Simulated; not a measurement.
# NiSbHo, PBE +U: a self-consistent calculation at fixed positions

Program: an electronic-structure code (development build), plane waves with its own PAW datasets. The cell is a known structure type with other elements put in, then strained and with its atoms displaced. It was generated, and needn't be a real material.

## Input

Lengths are in Å, energies in eV and positions fractional. Keys for the starting density, mixing and convergence are left out.

```yaml
crystal:
  lattice:
    - [-0.027113, 3.154585, 3.178739]
    - [3.179307, -0.006679, 3.158304]
    - [3.202225, 3.157068, -0.029596]
  atoms:
    - { symbol: Ni, position: [0.229527, 0.264405, 0.246862], spin: 2.0 }
    - { symbol: Sb, position: [0.997404, 0.995, 0.011503] }
    - { symbol: Ho, position: [0.521268, 0.492699, 0.506706], spin: -4.0 }
kpoints:
  mp_grid: { grid: [5, 5, 5], shift: [0.5, 0.0, 0.0] }
magnetization:
  spin_polarized: true
scf:
  occupations: { method: fermi_dirac, width: 0.0204 }
hamiltonian:
  pseudopotentials: { kind: paw }
  xc: pbe
  hubbard:
    projectors: all-electron-ortho-atomic
    sites:
      - { species: Ho, l: f, u_eff: 4.94 }
      - { species: Ni, l: d, u_eff: 1.6 }
basis:
  ecutwfc: 420
```

## Result

- Free energy: -23644.7031 eV per cell, -7881.5677 eV per atom (its zero depends on the PAW datasets)
- Energy extrapolated to zero smearing: -23644.7031 eV per cell
- Valence electrons: 54
- k-points at the start of the run: 63
- Spin: collinear
- Total spin moment of the cell: about -4.0 μB

Electrons near each atom are the smooth valence density's integral over a sphere (radii in Å: Ni 1.38, Sb 1.40, Ho 1.40). The spheres may overlap, only waves up to 11 Å⁻¹ are summed, and the values aren't ionic charges. The spin moments are the program's own, from other spheres that don't overlap.

| Atom | Electrons | Spin moment, μB |
|---|---|---|
| Ni 1 | 17.79 | 0.04 |
| Sb 2 | 13.26 | 0.02 |
| Ho 3 | 18.87 | -4.00 |

Long-wave Fourier components of the smooth valence density, as its integral over the cell times exp(-iG·r), in electrons:

| h k l | d, Å | Re | Im |
|---|---|---|---|
| 0 0 1 | 3.695 | -4.55 | -15.1 |
| 1 0 0 | 3.691 | -2.76 | -12.6 |
| 0 1 0 | 3.660 | -6.17 | -15.2 |
| 1 1 1 | 3.650 | -5.57 | 16.6 |
| 0 1 1 | 3.204 | 9.29 | 0.67 |
| 1 1 0 | 3.183 | 9.13 | -1.31 |
| 1 0 1 | 3.159 | 9.04 | -5.02 |
| 1 0 -1 | 2.276 | 28.8 | 0.89 |
| 1 -1 0 | 2.251 | 28.2 | 0.54 |
| 1 1 2 | 2.248 | 28.4 | -1.55 |
| 0 1 -1 | 2.245 | 28.5 | 0.34 |
| 1 2 1 | 2.241 | 28.5 | -1.21 |
| 2 1 1 | 2.239 | 28.0 | -0.65 |
| 1 -1 -1 | 1.937 | -5.23 | 11.5 |

This state isn't known to be the ground state. An open f shell has many self-consistent states, and a run often ends in a higher one.
